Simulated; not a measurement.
# LuS2Rb, PBE: a self-consistent calculation at fixed positions

Program: an electronic-structure code (development build), plane waves with its own PAW datasets. The cell is strained, with displaced atoms. It was generated, and needn't be a real material.

## Input

Lengths are in Å, energies in eV and positions fractional. Keys for the starting density, mixing and convergence are left out.

```yaml
crystal:
  lattice:
    - [2.038827, 3.51459, 0.010392]
    - [-2.012511, 3.499397, 0.005875]
    - [-0.000156, -2.320081, 7.555511]
  atoms:
    - { symbol: Lu, position: [0.47771, 0.507226, 0.507427] }
    - { symbol: S, position: [0.219165, 0.239615, 0.68646] }
    - { symbol: S, position: [0.754293, 0.772701, 0.314332] }
    - { symbol: Rb, position: [0.020718, 0.995326, 0.005704] }
kpoints:
  mp_grid: { grid: [5, 5, 3], shift: [0.0, 0.0, 0.5] }
magnetization:
  spin_polarized: false
scf:
  occupations: { method: fermi_dirac }
  lower_state_search: "off"
hamiltonian:
  pseudopotentials: { kind: paw }
  xc: pbe
basis:
  ecutwfc: 420
```

## Result

- Free energy: -19811.1308 eV per cell, -4952.7827 eV per atom (its zero depends on the PAW datasets)
- Energy extrapolated to zero smearing: -19811.1308 eV per cell
- Valence electrons: 46
- k-points at the start of the run: 38
- Spin: not polarised

Electrons near each atom are the smooth valence density's integral over a sphere (radii in Å: Lu 1.40, S 1.32, Rb 1.40). The spheres may overlap, only waves up to 11 Å⁻¹ are summed, and the values aren't ionic charges.

| Atom | Electrons |
|---|---|
| Lu 1 | 22.80 |
| S 2 | 5.42 |
| S 3 | 5.38 |
| Rb 4 | 7.49 |

Long-wave Fourier components of the smooth valence density, as its integral over the cell times exp(-iG·r), in electrons:

| h k l | d, Å | Re | Im |
|---|---|---|---|
| 0 0 1 | 7.561 | -19.6 | 0.79 |
| 0 0 2 | 3.780 | 19.2 | -2.14 |
| 1 0 0 | 3.480 | -12.7 | -3.17 |
| 1 1 -1 | 3.463 | -12.1 | -2.86 |
| 0 1 0 | 3.456 | -12.8 | 0.95 |
| 1 0 -1 | 3.357 | 16.5 | 2.40 |
| 1 1 0 | 3.355 | 16.6 | 0.97 |
| 0 1 -1 | 3.341 | 16.8 | 0.55 |
| 1 0 1 | 2.996 | 25.9 | 1.30 |
| 0 1 1 | 2.977 | 25.8 | -1.78 |
| 1 1 -2 | 2.976 | 25.3 | 3.28 |
| 1 1 1 | 2.781 | -9.99 | -1.19 |
| 1 0 -2 | 2.775 | -9.26 | -3.76 |
| 0 1 -2 | 2.769 | -9.67 | -0.51 |

This state isn't known to be the ground state.
